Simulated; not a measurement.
# Co2FeSiS4, r2SCAN: a self-consistent calculation at fixed positions

Program: an electronic-structure code (development build), plane waves with its own PAW datasets. The cell is a known structure type with other elements put in, at an estimated volume. It was generated, and needn't be a real material.

## Input

Lengths are in Å, energies in eV and positions fractional. Keys for the starting density, mixing and convergence are left out.

```yaml
crystal:
  lattice:
    - [0.0, 5.2739749, 0.0]
    - [5.2739749, 0.0, 0.0]
    - [2.63698695, 2.63698695, -5.19026049]
  atoms:
    - { symbol: Co, position: [0.75, 0.25, 0.5], spin: 3.0 }
    - { symbol: Co, position: [0.25, 0.75, 0.5], spin: 3.0 }
    - { symbol: Fe, position: [0.0, 0.0, 0.0], spin: 4.0 }
    - { symbol: Si, position: [0.5, 0.5, 0.0], spin: 0.0 }
    - { symbol: S, position: [0.62593, 0.62593, 0.25976], spin: 0.0 }
    - { symbol: S, position: [0.37407, 0.88569, 0.74024], spin: 0.0 }
    - { symbol: S, position: [0.11431, 0.11431, 0.25976], spin: 0.0 }
    - { symbol: S, position: [0.88569, 0.37407, 0.74024], spin: 0.0 }
kpoints:
  mp_grid: { grid: [4, 4, 4], shift: [0.0, 0.0, 0.0] }
magnetization:
  spin_polarized: true
scf:
  occupations: { method: fermi_dirac }
hamiltonian:
  pseudopotentials: { kind: paw }
  xc: r2scan
basis:
  ecutwfc: 500
```

## Result

- Free energy: -19014.4775 eV per cell, -2376.8097 eV per atom (its zero depends on the PAW datasets)
- Energy extrapolated to zero smearing: -19014.4284 eV per cell
- Valence electrons: 78
- k-points at the start of the run: 13
- Spin: collinear
- Total spin moment of the cell: about 8.0 μB

Electrons near each atom are the smooth valence density's integral over a sphere (radii in Å: Co 1.39, Fe 1.40, Si 1.40, S 1.32). The spheres may overlap, only waves up to 11 Å⁻¹ are summed, and the values aren't ionic charges. The spin moments are the program's own, from other spheres that don't overlap.

| Atom | Electrons | Spin moment, μB |
|---|---|---|
| Co 1 | 16.80 | 2.04 |
| Co 2 | 16.80 | 2.04 |
| Fe 3 | 15.76 | 3.02 |
| Si 4 | 3.34 | -0.04 |
| S 5 | 5.59 | 0.09 |
| S 6 | 5.59 | 0.09 |
| S 7 | 5.59 | 0.09 |
| S 8 | 5.59 | 0.09 |

Long-wave Fourier components of the smooth valence density, as its integral over the cell times exp(-iG·r), in electrons:

| h k l | d, Å | Re | Im |
|---|---|---|---|
| 0 0 1 | 5.190 | -14.9 | 0.00 |
| 0 1 0 | 4.702 | 11.9 | 0.00 |
| 0 1 1 | 4.702 | 11.9 | 0.00 |
| 1 0 0 | 4.702 | 11.9 | 0.00 |
| 1 0 1 | 4.702 | 11.9 | 0.00 |
| 1 1 1 | 3.729 | -13.4 | 0.00 |
| 1 -1 0 | 3.729 | -13.4 | 0.00 |
| 1 1 0 | 3.029 | 37.6 | -10.7 |
| 1 1 2 | 3.029 | 37.6 | 10.7 |
| 1 -1 1 | 3.029 | 37.6 | -10.7 |
| 1 -1 -1 | 3.029 | 37.6 | 10.7 |
| 0 1 2 | 2.893 | 10.1 | 0.00 |
| 0 1 -1 | 2.893 | 10.1 | 0.00 |
| 1 0 2 | 2.893 | 10.1 | 0.00 |

This state isn't known to be the ground state.
